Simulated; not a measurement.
# Sr4Si4N8, a composed functional: a self-consistent calculation at fixed positions

Program: an electronic-structure code (development build), plane waves with its own PAW datasets. The cell is strained, with displaced atoms. It was generated, and needn't be a real material.

## Input

Lengths are in Å, energies in eV and positions fractional. Keys for the starting density, mixing and convergence are left out.

```yaml
crystal:
  lattice:
    - [5.890518, -0.025745, 0.011011]
    - [-0.031379, 7.181756, -0.011671]
    - [-2.151253, 0.001364, 4.965993]
  atoms:
    - { symbol: Sr, position: [0.353907, 0.560278, 0.165252] }
    - { symbol: Sr, position: [0.62802, 0.107019, 0.299205] }
    - { symbol: Sr, position: [0.638311, 0.402205, 0.810577] }
    - { symbol: Sr, position: [0.316283, 0.93621, 0.648922] }
    - { symbol: Si, position: [0.097793, 0.120402, 0.015294] }
    - { symbol: Si, position: [0.932002, 0.64352, 0.479465] }
    - { symbol: Si, position: [0.922584, 0.838918, 0.951342] }
    - { symbol: Si, position: [0.098361, 0.359058, 0.548321] }
    - { symbol: "N", position: [0.24978, 0.602174, 0.573652] }
    - { symbol: "N", position: [0.751989, 0.074538, 0.923307] }
    - { symbol: "N", position: [0.790935, 0.403634, 0.381888] }
    - { symbol: "N", position: [0.212897, 0.902982, 0.108816] }
    - { symbol: "N", position: [0.231191, 0.232647, 0.364661] }
    - { symbol: "N", position: [0.826372, 0.733709, 0.120921] }
    - { symbol: "N", position: [0.793295, 0.791387, 0.617198] }
    - { symbol: "N", position: [0.260454, 0.262983, 0.894721] }
kpoints:
  mp_grid: { grid: [4, 3, 4], shift: [0.0, 0.5, 0.5] }
magnetization:
  spin_polarized: false
scf:
  occupations: { method: fermi_dirac, width: 0.0764 }
  lower_state_search: "off"
hamiltonian:
  pseudopotentials: { kind: paw }
  xc: { exchange: b88, correlation: pbe }
basis:
  ecutwfc: 420
```

## Result

- Free energy: -19876.3389 eV per cell, -1242.2712 eV per atom (its zero depends on the PAW datasets)
- Energy extrapolated to zero smearing: -19876.3389 eV per cell
- Valence electrons: 96
- k-points at the start of the run: 24
- Spin: not polarised

Electrons near each atom are the smooth valence density's integral over a sphere (radii in Å: Sr 1.40, Si 1.40, N 1.02). The spheres may overlap, only waves up to 11 Å⁻¹ are summed, and the values aren't ionic charges.

| Atom | Electrons |
|---|---|
| Sr 1 | 8.15 |
| Sr 2 | 8.26 |
| Sr 3 | 8.17 |
| Sr 4 | 8.19 |
| Si 5 | 5.47 |
| Si 6 | 5.37 |
| Si 7 | 7.00 |
| Si 8 | 5.37 |
| N 9 | 5.05 |
| N 10 | 4.95 |
| N 11 | 5.12 |
| N 12 | 5.28 |
| N 13 | 5.05 |
| N 14 | 5.27 |
| N 15 | 5.16 |
| N 16 | 5.12 |

Long-wave Fourier components of the smooth valence density, as the integral over the cell of the density times exp(-iG·r), in electrons:

| h k l | d, Å | Re | Im |
|---|---|---|---|
| 0 1 0 | 7.181 | 1.04 | -2.54 |
| 1 0 0 | 5.409 | -2.99 | -3.01 |
| 0 0 1 | 4.970 | 0.59 | -2.28 |
| 1 0 -1 | 4.703 | -0.23 | 2.24 |
| 1 -1 0 | 4.340 | 1.48 | -6.43 |
| 1 1 0 | 4.302 | 1.01 | 6.04 |
| 0 1 -1 | 4.093 | 5.91 | -2.07 |
| 0 1 1 | 4.081 | 3.71 | 0.09 |
| 1 -1 -1 | 3.943 | 5.79 | -2.43 |
| 1 1 -1 | 3.925 | 3.61 | 2.97 |
| 0 2 0 | 3.591 | 0.78 | 1.22 |
| 1 0 1 | 3.099 | -0.76 | 0.85 |
| 1 -2 0 | 3.005 | -6.59 | -4.57 |
| 1 2 0 | 2.979 | -9.04 | 0.47 |

This state isn't known to be the ground state.
